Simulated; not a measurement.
# HgGeCu2S4, PBE with spin-orbit coupling: a self-consistent calculation at fixed positions

Program: an electronic-structure code (development build), plane waves with its own PAW datasets. The cell is a known structure type with other elements put in, then strained and with its atoms displaced. It was generated, and needn't be a real material.

## Input

Lengths are in Å, energies in eV and positions fractional. Keys for the starting density, mixing and convergence are left out.

```yaml
crystal:
  lattice:
    - [-0.053863, 5.435807, -0.044284]
    - [5.447836, -0.053863, 0.031671]
    - [2.666166, 2.734067, -5.258758]
  atoms:
    - { symbol: Hg, position: [0.010074, 0.015837, 0.995399] }
    - { symbol: Ge, position: [0.471491, 0.490824, 0.038436] }
    - { symbol: Cu, position: [0.297453, 0.748914, 0.511775], spin: 1, spin_axis: [0.41024, 0.42068, -0.80915] }
    - { symbol: Cu, position: [0.736733, 0.243551, 0.515053], spin: 1, spin_axis: [0.41024, 0.42068, -0.80915] }
    - { symbol: S, position: [0.586896, 0.600489, 0.268412] }
    - { symbol: S, position: [0.451642, 0.885987, 0.716354] }
    - { symbol: S, position: [0.122793, 0.080881, 0.28894] }
    - { symbol: S, position: [0.8425, 0.347971, 0.790836] }
kpoints:
  mp_grid: { grid: [4, 4, 4], shift: [0.0, 0.5, 0.0] }
magnetization:
  noncollinear: true
  spin_orbit: true
scf:
  occupations: { method: fermi_dirac }
hamiltonian:
  pseudopotentials: { kind: paw_fr }
  xc: pbe
basis:
  ecutwfc: 420
```

## Result

- Free energy: -35009.3134 eV per cell, -4376.1642 eV per atom (its zero depends on the PAW datasets)
- Energy extrapolated to zero smearing: -35009.3105 eV per cell
- Valence electrons: 96
- k-points at the start of the run: 64
- Spin: spinor wavefunctions, with every site's spin moment under 0.01 μB

Electrons near each atom are the smooth valence density's integral over a sphere (radii in Å: Hg 1.40, Ge 1.40, Cu 1.40, S 1.32). The spheres may overlap, only waves up to 11 Å⁻¹ are summed, and the values aren't ionic charges.

| Atom | Electrons |
|---|---|
| Hg 1 | 18.83 |
| Ge 2 | 13.21 |
| Cu 3 | 18.88 |
| Cu 4 | 18.95 |
| S 5 | 5.62 |
| S 6 | 5.67 |
| S 7 | 5.45 |
| S 8 | 5.52 |

Long-wave Fourier components of the smooth valence density, as its integral over the cell times exp(-iG·r), in electrons:

| h k l | d, Å | Re | Im |
|---|---|---|---|
| 0 0 1 | 5.252 | -7.26 | 0.48 |
| 1 0 1 | 4.859 | 8.84 | -0.35 |
| 0 1 0 | 4.858 | 6.26 | -2.55 |
| 0 1 1 | 4.813 | 3.87 | 0.27 |
| 1 0 0 | 4.795 | -3.97 | -0.86 |
| 1 -1 0 | 3.885 | -5.65 | 6.68 |
| 1 1 1 | 3.810 | -5.70 | 1.27 |
| 1 -1 1 | 3.153 | 48.7 | -17.5 |
| 1 -1 -1 | 3.095 | 51.1 | 12.5 |
| 1 1 2 | 3.089 | 51.0 | -0.08 |
| 1 1 0 | 3.079 | 52.1 | -12.2 |
| 1 0 2 | 2.965 | -0.69 | 5.27 |
| 0 1 -1 | 2.961 | 0.67 | -5.56 |
| 0 1 2 | 2.930 | 5.02 | 2.41 |

This state isn't known to be the ground state.
